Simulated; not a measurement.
# Rh5Lu2B2, PBE: a self-consistent calculation at fixed positions

Program: an electronic-structure code (development build), plane waves with its own PAW datasets. The cell is a crystal's, with a point defect. It was generated, and needn't be a real material.

## Input

Lengths are in Å, energies in eV and positions fractional. Keys for the starting density, mixing and convergence are left out.

```yaml
crystal:
  lattice:
    - [4.250778, -0.013638, -4.209997]
    - [-0.021192, 4.157886, -0.007554]
    - [4.108129, -0.028746, 4.067348]
  atoms:
    - { symbol: Rh, position: [0.255183, 0.479351, 0.751603] }
    - { symbol: Rh, position: [0.991644, 0.970293, 0.503211] }
    - { symbol: Rh, position: [0.495024, 0.014049, 0.97777] }
    - { symbol: Rh, position: [0.257415, 0.492052, 0.260554] }
    - { symbol: Rh, position: [0.73798, 0.46797, 0.773979] }
    - { symbol: Lu, position: [0.002163, 0.040396, 0.020089] }
    - { symbol: Lu, position: [0.489817, 0.997277, 0.500595] }
    - { symbol: B, position: [0.014038, 0.477134, 0.508799] }
    - { symbol: B, position: [0.502754, 0.496949, 0.998932] }
kpoints:
  mp_grid: { grid: [3, 4, 3], shift: [0.5, 0.5, 0.0] }
magnetization:
  spin_polarized: false
scf:
  occupations: { method: fermi_dirac }
  lower_state_search: "off"
hamiltonian:
  pseudopotentials: { kind: paw }
  xc: pbe
basis:
  ecutwfc: 420
```

## Result

- Free energy: -61796.5697 eV per cell, -6866.2855 eV per atom (its zero depends on the PAW datasets)
- Energy extrapolated to zero smearing: -61796.4965 eV per cell
- Valence electrons: 141
- k-points at the start of the run: 18
- Spin: not polarised

Electrons near each atom are the smooth valence density's integral over a sphere (radii in Å: Rh 1.40, Lu 1.40, B 1.15). The spheres may overlap, only waves up to 11 Å⁻¹ are summed, and the values aren't ionic charges.

| Atom | Electrons |
|---|---|
| Rh 1 | 16.58 |
| Rh 2 | 16.46 |
| Rh 3 | 16.56 |
| Rh 4 | 16.54 |
| Rh 5 | 16.55 |
| Lu 6 | 22.92 |
| Lu 7 | 22.94 |
| B 8 | 3.24 |
| B 9 | 3.47 |

Long-wave Fourier components of the smooth valence density, as its integral over the cell times exp(-iG·r), in electrons:

| h k l | d, Å | Re | Im |
|---|---|---|---|
| 1 0 0 | 5.982 | -2.31 | -16.6 |
| 0 0 1 | 5.780 | 1.08 | 14.6 |
| 1 0 1 | 4.177 | -3.53 | -2.05 |
| 0 1 0 | 4.158 | 22.4 | -8.78 |
| 1 0 -1 | 4.137 | 22.5 | 7.76 |
| 1 -1 0 | 3.421 | 1.10 | 12.4 |
| 1 1 0 | 3.407 | 1.14 | 9.16 |
| 0 1 -1 | 3.391 | -4.61 | 3.39 |
| 0 1 1 | 3.360 | 1.02 | -19.8 |
| 2 0 0 | 2.991 | 26.1 | 3.26 |
| 1 -1 1 | 2.962 | 25.9 | -1.64 |
| 1 1 -1 | 2.938 | 6.22 | -5.48 |
| 1 1 1 | 2.932 | 24.7 | -8.60 |
| 1 -1 -1 | 2.927 | 3.81 | 6.51 |

This state isn't known to be the ground state.
